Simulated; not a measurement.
# Ca4C4O12, a composed functional: a self-consistent calculation at fixed positions

Program: an electronic-structure code (development build), plane waves with its own PAW datasets. The cell is strained, with displaced atoms. It was generated, and needn't be a real material.

## Input

Lengths are in Å, energies in eV and positions fractional. Keys for the starting density, mixing and convergence are left out.

```yaml
crystal:
  lattice:
    - [4.938942, 2.795652, -5.780823]
    - [-2.507501, 4.298292, 0.019482]
    - [2.458065, 1.430185, 5.787125]
  atoms:
    - { symbol: Ca, position: [0.997864, 0.997128, 0.008017] }
    - { symbol: Ca, position: [0.496985, 0.502489, 0.499438] }
    - { symbol: Ca, position: [0.998083, 0.504365, 0.500421] }
    - { symbol: Ca, position: [0.510703, 0.007898, 0.004804] }
    - { symbol: C, position: [0.258067, 0.495852, 0.011453] }
    - { symbol: C, position: [0.742826, 0.991576, 0.505557] }
    - { symbol: C, position: [0.251625, 0.006542, 0.509383] }
    - { symbol: C, position: [0.747263, 0.492618, 0.998337] }
    - { symbol: O, position: [0.383349, 0.356135, 0.130176] }
    - { symbol: O, position: [0.885232, 0.86952, 0.627996] }
    - { symbol: O, position: [0.250883, 0.765483, 0.991753] }
    - { symbol: O, position: [0.754769, 0.253983, 0.49853] }
    - { symbol: O, position: [0.124156, 0.371364, 0.858665] }
    - { symbol: O, position: [0.615766, 0.885991, 0.359854] }
    - { symbol: O, position: [0.121055, 0.146285, 0.374034] }
    - { symbol: O, position: [0.611906, 0.63347, 0.878865] }
    - { symbol: O, position: [0.242109, 0.725031, 0.488851] }
    - { symbol: O, position: [0.745685, 0.237035, 0.997005] }
    - { symbol: O, position: [0.361029, 0.138165, 0.621352] }
    - { symbol: O, position: [0.880918, 0.613433, 0.129506] }
kpoints:
  mp_grid: { grid: [3, 4, 3], shift: [0.0, 0.5, 0.5] }
magnetization:
  spin_polarized: false
scf:
  occupations: { method: fermi_dirac }
  lower_state_search: "off"
hamiltonian:
  pseudopotentials: { kind: paw }
  xc: { exchange: { rpbe: 0.72, b88: 0.28 }, correlation: lyp }
basis:
  ecutwfc: 420
```

## Result

- Free energy: -15150.0623 eV per cell, -757.5031 eV per atom (its zero depends on the PAW datasets)
- Energy extrapolated to zero smearing: -15150.0623 eV per cell
- Valence electrons: 128
- k-points at the start of the run: 18
- Spin: not polarised

Electrons near each atom are the smooth valence density's integral over a sphere (radii in Å: Ca 1.40, C 1.06, O 0.95). The spheres may overlap, only waves up to 11 Å⁻¹ are summed, and the values aren't ionic charges.

| Atom | Electrons |
|---|---|
| Ca 1 | 8.50 |
| Ca 2 | 8.50 |
| Ca 3 | 8.63 |
| Ca 4 | 8.62 |
| C 5 | 5.61 |
| C 6 | 5.90 |
| C 7 | 6.10 |
| C 8 | 5.93 |
| O 9 | 6.02 |
| O 10 | 5.94 |
| O 11 | 5.89 |
| O 12 | 5.96 |
| O 13 | 5.91 |
| O 14 | 6.05 |
| O 15 | 5.95 |
| O 16 | 5.95 |
| O 17 | 5.84 |
| O 18 | 6.03 |
| O 19 | 6.23 |
| O 20 | 6.01 |

Long-wave Fourier components of the smooth valence density, as the integral over the cell of the density times exp(-iG·r), in electrons:

| h k l | d, Å | Re | Im |
|---|---|---|---|
| 1 0 0 | 7.643 | 0.13 | -0.45 |
| 0 0 1 | 6.083 | -0.21 | -0.98 |
| 1 0 -1 | 5.785 | -2.56 | 0.80 |
| 0 1 0 | 4.976 | -0.32 | -1.68 |
| 1 -1 0 | 4.192 | -0.28 | 0.69 |
| 1 1 0 | 4.148 | -0.84 | 1.64 |
| 1 0 1 | 4.138 | -1.09 | 2.52 |
| 2 0 -1 | 3.864 | 0.70 | 0.36 |
| 0 1 -1 | 3.853 | 0.34 | 0.77 |
| 0 1 1 | 3.850 | -0.54 | -0.19 |
| 2 0 0 | 3.821 | -1.06 | -0.85 |
| 1 -1 -1 | 3.787 | -0.31 | -2.14 |
| 1 1 -1 | 3.758 | 0.66 | -1.05 |
| 1 0 -2 | 3.216 | -0.94 | 1.67 |

This state isn't known to be the ground state.
